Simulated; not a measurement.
# FeCrF5, r2SCAN: a self-consistent calculation at fixed positions

Program: an electronic-structure code (development build), plane waves with its own PAW datasets. The cell is a known structure type with other elements put in, at an estimated volume. It was generated, and needn't be a real material.

## Input

Lengths are in Å, energies in eV and positions fractional. Keys for the starting density, mixing and convergence are left out.

```yaml
crystal:
  lattice:
    - [0.0, 0.0, 3.48828461]
    - [3.64228285, -3.04124192, 1.74414231]
    - [3.64228285, 3.04124192, -1.74414231]
  atoms:
    - { symbol: Fe, position: [0.0, 0.0, 0.0] }
    - { symbol: Cr, position: [0.0, 0.5, 0.5] }
    - { symbol: F, position: [0.0, 0.742, 0.742] }
    - { symbol: F, position: [0.0, 0.258, 0.258] }
    - { symbol: F, position: [0.5, 0.5, 0.5] }
    - { symbol: F, position: [0.709, 0.791, 0.209] }
    - { symbol: F, position: [0.291, 0.209, 0.791] }
kpoints:
  mp_grid: { grid: [6, 4, 4], shift: [0.5, 0.5, 0.5] }
magnetization:
  spin_polarized: false
scf:
  occupations: { method: cold, width: 0.0129 }
  lower_state_search: "off"
hamiltonian:
  pseudopotentials: { kind: paw }
  xc: r2scan
basis:
  ecutwfc: 500
```

## Result

- Free energy: -11916.2211 eV per cell, -1702.3173 eV per atom (its zero depends on the PAW datasets)
- Energy extrapolated to zero smearing: -11916.2207 eV per cell
- Valence electrons: 65
- k-points at the start of the run: 30
- Spin: not polarised

Electrons near each atom are the smooth valence density's integral over a sphere (radii in Å: Fe 1.40, Cr 1.40, F 0.96). The spheres may overlap, only waves up to 11 Å⁻¹ are summed, and the values aren't ionic charges.

| Atom | Electrons |
|---|---|
| Fe 1 | 15.71 |
| Cr 2 | 16.54 |
| F 3 | 6.84 |
| F 4 | 6.84 |
| F 5 | 6.92 |
| F 6 | 6.81 |
| F 7 | 6.81 |

Long-wave Fourier components of the smooth valence density, as its integral over the cell times exp(-iG·r), in electrons:

| h k l | d, Å | Re | Im |
|---|---|---|---|
| 0 0 1 | 4.669 | -1.62 | 0.00 |
| 0 1 0 | 4.669 | -1.62 | 0.00 |
| 0 1 1 | 3.642 | 28.5 | 0.00 |
| 1 0 -1 | 3.146 | -4.02 | 0.00 |
| 1 1 0 | 3.146 | -4.02 | 0.00 |
| 0 1 -1 | 3.041 | 27.7 | 0.00 |
| 1 0 0 | 3.026 | 23.4 | 0.00 |
| 1 1 -1 | 3.026 | 23.4 | 0.00 |
| 0 0 2 | 2.334 | 4.75 | 0.00 |
| 0 2 0 | 2.334 | 4.75 | 0.00 |
| 1 0 -2 | 2.328 | 1.20 | 0.00 |
| 1 1 1 | 2.328 | 1.20 | 0.00 |
| 1 2 0 | 2.328 | 1.20 | 0.00 |
| 1 -1 -1 | 2.328 | 1.20 | 0.00 |

This state isn't known to be the ground state.
